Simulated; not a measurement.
# F8Cl8Sn7, r2SCAN: a self-consistent calculation at fixed positions

Program: an electronic-structure code (development build), plane waves with its own PAW datasets. The cell is a crystal's, with a point defect. It was generated, and needn't be a real material. It carries a charge of -1 e.

## Input

Lengths are in Å, energies in eV and positions fractional. Keys for the starting density, mixing and convergence are left out.

```yaml
crystal:
  lattice:
    - [6.062412, 0.075325, -0.012892]
    - [0.107344, 8.117835, 0.096263]
    - [-0.021331, 0.111766, 10.232785]
  atoms:
    - { symbol: F, position: [0.394226, 0.104638, 0.536006] }
    - { symbol: F, position: [0.390446, 0.605607, 0.507486] }
    - { symbol: F, position: [0.095199, 0.360028, 0.033496] }
    - { symbol: F, position: [0.115973, 0.888059, 0.015365] }
    - { symbol: F, position: [0.917734, 0.113112, 0.970713] }
    - { symbol: F, position: [0.893035, 0.629421, 0.98341] }
    - { symbol: F, position: [0.625351, 0.389675, 0.471101] }
    - { symbol: F, position: [0.624566, 0.89985, 0.479245] }
    - { symbol: Cl, position: [0.379623, 0.131432, 0.862499] }
    - { symbol: Cl, position: [0.357853, 0.600471, 0.891283] }
    - { symbol: Cl, position: [0.107695, 0.37256, 0.35435] }
    - { symbol: Cl, position: [0.073379, 0.885245, 0.363189] }
    - { symbol: Cl, position: [0.891839, 0.08917, 0.633293] }
    - { symbol: Cl, position: [0.905889, 0.601909, 0.644301] }
    - { symbol: Cl, position: [0.593784, 0.373518, 0.133896] }
    - { symbol: Cl, position: [0.60427, 0.885058, 0.136543] }
    - { symbol: Sn, position: [0.228475, 0.108445, 0.081122] }
    - { symbol: Sn, position: [0.273538, 0.390926, 0.595722] }
    - { symbol: Sn, position: [0.272194, 0.88607, 0.596886] }
    - { symbol: Sn, position: [0.747713, 0.116186, 0.414667] }
    - { symbol: Sn, position: [0.706435, 0.619475, 0.415039] }
    - { symbol: Sn, position: [0.768057, 0.366564, 0.906401] }
    - { symbol: Sn, position: [0.769183, 0.855587, 0.900557] }
kpoints:
  mp_grid: { grid: [3, 3, 2], shift: [0.0, 0.0, 0.5] }
magnetization:
  spin_polarized: false
scf:
  occupations: { method: fermi_dirac }
  lower_state_search: "off"
hamiltonian:
  pseudopotentials: { kind: paw }
  xc: r2scan
total_charge: -1
basis:
  ecutwfc: 500
```

## Result

- Free energy: -57425.4344 eV per cell, -2496.7580 eV per atom (its zero depends on the PAW datasets)
- Energy extrapolated to zero smearing: -57425.3486 eV per cell
- Valence electrons: 211
- k-points at the start of the run: 9
- Spin: not polarised

Electrons near each atom are the smooth valence density's integral over a sphere (radii in Å: F 0.96, Cl 1.28, Sn 1.40). The spheres may overlap, only waves up to 11 Å⁻¹ are summed, and the values aren't ionic charges.

| Atom | Electrons |
|---|---|
| F 1 | 6.78 |
| F 2 | 6.79 |
| F 3 | 6.69 |
| F 4 | 6.74 |
| F 5 | 6.76 |
| F 6 | 6.71 |
| F 7 | 6.79 |
| F 8 | 6.80 |
| Cl 9 | 6.27 |
| Cl 10 | 6.13 |
| Cl 11 | 6.20 |
| Cl 12 | 6.23 |
| Cl 13 | 6.31 |
| Cl 14 | 6.24 |
| Cl 15 | 6.19 |
| Cl 16 | 6.19 |
| Sn 17 | 12.11 |
| Sn 18 | 12.01 |
| Sn 19 | 12.06 |
| Sn 20 | 12.20 |
| Sn 21 | 12.16 |
| Sn 22 | 11.93 |
| Sn 23 | 11.97 |

Long-wave Fourier components of the smooth valence density, as the integral over the cell of the density times exp(-iG·r), in electrons:

| h k l | d, Å | Re | Im |
|---|---|---|---|
| 0 0 1 | 10.231 | -9.46 | 8.69 |
| 0 1 0 | 8.114 | 10.6 | -8.68 |
| 0 1 1 | 6.429 | 2.31 | -10.2 |
| 0 1 -1 | 6.288 | 10.8 | -3.74 |
| 1 0 0 | 6.061 | 1.14 | 10.6 |
| 1 0 -1 | 5.225 | 18.3 | 2.24 |
| 1 0 1 | 5.204 | 32.3 | 5.48 |
| 0 0 2 | 5.115 | 75.6 | 10.3 |
| 1 1 0 | 4.917 | -3.81 | -8.43 |
| 1 -1 0 | 4.797 | 12.9 | -5.35 |
| 1 1 1 | 4.449 | -12.6 | -8.65 |
| 1 1 -1 | 4.414 | -0.61 | -9.69 |
| 0 1 2 | 4.373 | -2.59 | -10.3 |
| 1 -1 -1 | 4.372 | 6.60 | -4.17 |

This state isn't known to be the ground state.
